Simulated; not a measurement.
# Lu7Te2Pd2, r2SCAN: a self-consistent calculation at fixed positions

Program: an electronic-structure code (development build), plane waves with its own PAW datasets. The cell is disordered. It was generated, and needn't be a real material.

## Input

Lengths are in Å, energies in eV and positions fractional. Keys for the starting density, mixing and convergence are left out.

```yaml
crystal:
  lattice:
    - [6.836259, -0.017911, -0.292164]
    - [-0.769329, 6.670194, -0.823774]
    - [-0.917306, 0.299534, 6.237273]
  atoms:
    - { symbol: Lu, position: [0.776378, 0.417638, 0.538827] }
    - { symbol: Te, position: [0.880595, 0.597457, 0.043437] }
    - { symbol: Lu, position: [0.019823, 0.847358, 0.668115] }
    - { symbol: Lu, position: [0.095912, 0.27919, 0.915986] }
    - { symbol: Pd, position: [0.786515, 0.02473, 0.064492] }
    - { symbol: Pd, position: [0.499125, 0.245728, 0.149901] }
    - { symbol: Lu, position: [0.40934, 0.14029, 0.644056] }
    - { symbol: Lu, position: [0.534962, 0.716666, 0.764088] }
    - { symbol: Lu, position: [0.222575, 0.898502, 0.19049] }
    - { symbol: Lu, position: [0.1978, 0.479719, 0.395771] }
    - { symbol: Te, position: [0.555889, 0.636865, 0.213119] }
kpoints:
  mp_grid: { grid: [3, 3, 3], shift: [0.5, 0.5, 0.0] }
magnetization:
  spin_polarized: false
scf:
  occupations: { method: fermi_dirac }
  lower_state_search: "off"
hamiltonian:
  pseudopotentials: { kind: paw }
  xc: r2scan
basis:
  ecutwfc: 500
```

## Result

- Free energy: -131167.5408 eV per cell, -11924.3219 eV per atom (its zero depends on the PAW datasets)
- Energy extrapolated to zero smearing: -131167.3795 eV per cell
- Valence electrons: 243
- k-points at the start of the run: 14
- Spin: not polarised

Electrons near each atom are the smooth valence density's integral over a sphere (radii in Å: Lu 1.40, Te 1.40, Pd 1.40). The spheres may overlap, only waves up to 11 Å⁻¹ are summed, and the values aren't ionic charges.

| Atom | Electrons |
|---|---|
| Lu 1 | 22.99 |
| Te 2 | 14.38 |
| Lu 3 | 22.85 |
| Lu 4 | 22.96 |
| Pd 5 | 17.20 |
| Pd 6 | 17.37 |
| Lu 7 | 22.87 |
| Lu 8 | 22.95 |
| Lu 9 | 22.91 |
| Lu 10 | 22.96 |
| Te 11 | 14.39 |

Long-wave Fourier components of the smooth valence density, as its integral over the cell times exp(-iG·r), in electrons:

| h k l | d, Å | Re | Im |
|---|---|---|---|
| 0 1 0 | 6.702 | -9.46 | 0.16 |
| 1 0 0 | 6.669 | -0.64 | -14.3 |
| 0 0 1 | 6.180 | 5.91 | 5.11 |
| 1 0 -1 | 5.052 | 18.6 | 3.55 |
| 1 -1 0 | 5.051 | 7.15 | -22.2 |
| 0 1 -1 | 4.735 | 26.4 | -11.4 |
| 1 1 0 | 4.459 | -10.3 | -13.4 |
| 0 1 1 | 4.373 | 22.5 | 11.7 |
| 1 0 1 | 4.147 | -4.67 | 13.9 |
| 1 -1 -1 | 4.091 | 18.2 | 9.32 |
| 1 1 -1 | 3.979 | -24.3 | 9.78 |
| 1 -1 1 | 3.753 | 16.2 | 41.8 |
| 0 2 0 | 3.351 | -9.58 | 11.4 |
| 1 1 1 | 3.337 | 9.74 | -26.9 |

This state isn't known to be the ground state.
